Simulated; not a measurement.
# NiAg2O2VCl2, r2SCAN +U: a self-consistent calculation at fixed positions

Program: an electronic-structure code (development build), plane waves with its own PAW datasets. The cell is a stack of two films. It was generated, and needn't be a real material.

## Input

Lengths are in Å, energies in eV and positions fractional. Keys for the starting density, mixing and convergence are left out.

```yaml
crystal:
  lattice:
    - [3.242869, -0.006269, -0.011848]
    - [0.163869, 2.824943, -0.003288]
    - [-0.050839, -0.013227, 14.017303]
  atoms:
    - { symbol: Ni, position: [0.837364, 0.640361, 0.427287], spin: 2.0 }
    - { symbol: Ag, position: [0.144213, 0.350807, 0.267349] }
    - { symbol: Ag, position: [0.812838, 0.708619, 0.142232] }
    - { symbol: O, position: [0.449303, 0.003231, 0.042213] }
    - { symbol: O, position: [0.447595, 0.930715, 0.372326] }
    - { symbol: V, position: [0.169009, 0.055824, 0.718819], spin: -2.0 }
    - { symbol: Cl, position: [0.52136, 0.385699, 0.857746] }
    - { symbol: Cl, position: [0.802143, 0.743458, 0.595607] }
kpoints:
  mp_grid: { grid: [6, 6, 2], shift: [0.0, 0.0, 0.0] }
magnetization:
  spin_polarized: true
scf:
  occupations: { method: fermi_dirac }
hamiltonian:
  pseudopotentials: { kind: paw }
  xc: r2scan
  hubbard:
    projectors: all-electron-ortho-atomic
    sites:
      - { species: Ni, l: d, u: 6.17, j: 0.45 }
      - { species: V, l: d, u: 3.02, j: 0.55 }
basis:
  ecutwfc: 500
```

## Result

- Free energy: -27266.2332 eV per cell, -3408.2792 eV per atom (its zero depends on the PAW datasets)
- Energy extrapolated to zero smearing: -27266.1938 eV per cell
- Valence electrons: 95
- k-points at the start of the run: 40
- Spin: collinear
- Total spin moment of the cell: about -0.3 μB

Electrons near each atom are the smooth valence density's integral over a sphere (radii in Å: Ni 1.38, Ag 1.40, O 0.95, V 1.40, Cl 1.28). The spheres may overlap, only waves up to 11 Å⁻¹ are summed, and the values aren't ionic charges. The spin moments are the program's own, from other spheres that don't overlap.

| Atom | Electrons | Spin moment, μB |
|---|---|---|
| Ni 1 | 17.95 | 1.39 |
| Ag 2 | 18.42 | 0.02 |
| Ag 3 | 18.39 | 0.11 |
| O 4 | 5.36 | 0.92 |
| O 5 | 5.79 | 0.07 |
| V 6 | 11.89 | -2.40 |
| Cl 7 | 6.19 | 0.00 |
| Cl 8 | 6.41 | -0.02 |

Long-wave Fourier components of the smooth valence density, as its integral over the cell times exp(-iG·r), in electrons:

| h k l | d, Å | Re | Im |
|---|---|---|---|
| 0 0 1 | 14.017 | -8.37 | -25.1 |
| 0 0 2 | 7.008 | -15.6 | -1.17 |
| 0 0 3 | 4.672 | -2.20 | -16.0 |
| 0 0 4 | 3.504 | -6.57 | 11.2 |
| 1 0 0 | 3.238 | 13.5 | 7.23 |
| 1 0 -1 | 3.160 | -17.3 | 5.56 |
| 1 0 1 | 3.150 | -1.38 | -12.4 |
| 1 0 -2 | 2.947 | -15.1 | 26.1 |
| 1 0 2 | 2.931 | -5.33 | 15.0 |
| 0 1 0 | 2.825 | -5.44 | 12.1 |
| 0 0 5 | 2.803 | -0.61 | -7.54 |
| 0 1 -1 | 2.771 | -2.88 | -19.9 |
| 0 1 1 | 2.768 | 12.3 | 9.04 |
| 1 0 -3 | 2.670 | -17.2 | -20.2 |

This state isn't known to be the ground state.
